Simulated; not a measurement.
# La2GeMgO6, PBE: a self-consistent calculation at fixed positions

Program: an electronic-structure code (development build), plane waves with its own PAW datasets. The cell is strained, with displaced atoms. It was generated, and needn't be a real material.

## Input

Lengths are in Å, energies in eV and positions fractional. Keys for the starting density, mixing and convergence are left out.

```yaml
crystal:
  lattice:
    - [2.529303, 1.469884, 4.266351]
    - [-2.848556, 1.685164, 4.387293]
    - [0.026811, -3.129855, 4.317799]
  atoms:
    - { symbol: La, position: [0.781039, 0.741784, 0.72409] }
    - { symbol: Ge, position: [0.485841, 0.518869, 0.502978] }
    - { symbol: Mg, position: [0.020557, 0.056512, 0.955196] }
    - { symbol: O, position: [0.653731, 0.209996, 0.761118] }
    - { symbol: O, position: [0.748354, 0.663549, 0.310101] }
    - { symbol: O, position: [0.244517, 0.777681, 0.726366] }
    - { symbol: O, position: [0.187915, 0.369938, 0.735737] }
    - { symbol: O, position: [0.707912, 0.26859, 0.284711] }
    - { symbol: O, position: [0.30002, 0.75922, 0.213868] }
    - { symbol: La, position: [0.169561, 0.230678, 0.349731] }
kpoints:
  mp_grid: { grid: [4, 4, 4], shift: [0.5, 0.0, 0.5] }
magnetization:
  spin_polarized: false
scf:
  occupations: { method: fermi_dirac }
  lower_state_search: "off"
hamiltonian:
  pseudopotentials: { kind: paw }
  xc: pbe
basis:
  ecutwfc: 420
```

## Result

- Free energy: -22130.1832 eV per cell, -2213.0183 eV per atom (its zero depends on the PAW datasets)
- Energy extrapolated to zero smearing: -22130.1832 eV per cell
- Valence electrons: 82
- k-points at the start of the run: 32
- Spin: not polarised

Electrons near each atom are the smooth valence density's integral over a sphere (radii in Å: La 1.40, Ge 1.40, Mg 1.40, O 0.95). The spheres may overlap, only waves up to 11 Å⁻¹ are summed, and the values aren't ionic charges.

| Atom | Electrons |
|---|---|
| La 1 | 8.46 |
| Ge 2 | 17.09 |
| Mg 3 | 10.00 |
| O 4 | 5.84 |
| O 5 | 6.03 |
| O 6 | 5.87 |
| O 7 | 5.99 |
| O 8 | 5.85 |
| O 9 | 5.79 |
| La 10 | 8.39 |

Long-wave Fourier components of the smooth valence density, as its integral over the cell times exp(-iG·r), in electrons:

| h k l | d, Å | Re | Im |
|---|---|---|---|
| 0 1 0 | 4.583 | -7.61 | -0.62 |
| 0 0 1 | 4.414 | -11.2 | 4.13 |
| 1 1 1 | 4.321 | -10.4 | -2.51 |
| 1 0 0 | 4.207 | -2.63 | -1.74 |
| 1 1 0 | 3.805 | 16.5 | -5.32 |
| 1 0 1 | 3.796 | 17.0 | 2.32 |
| 0 1 1 | 3.765 | 17.1 | 0.81 |
| 0 1 -1 | 2.802 | 15.5 | -4.32 |
| 1 2 1 | 2.742 | 14.0 | 0.71 |
| 1 -1 0 | 2.680 | 10.8 | 2.62 |
| 1 1 2 | 2.666 | 14.2 | -5.58 |
| 1 0 -1 | 2.615 | 10.3 | -3.84 |
| 2 1 1 | 2.585 | 16.3 | -3.40 |
| 1 2 0 | 2.378 | 7.20 | -2.70 |

This state isn't known to be the ground state.
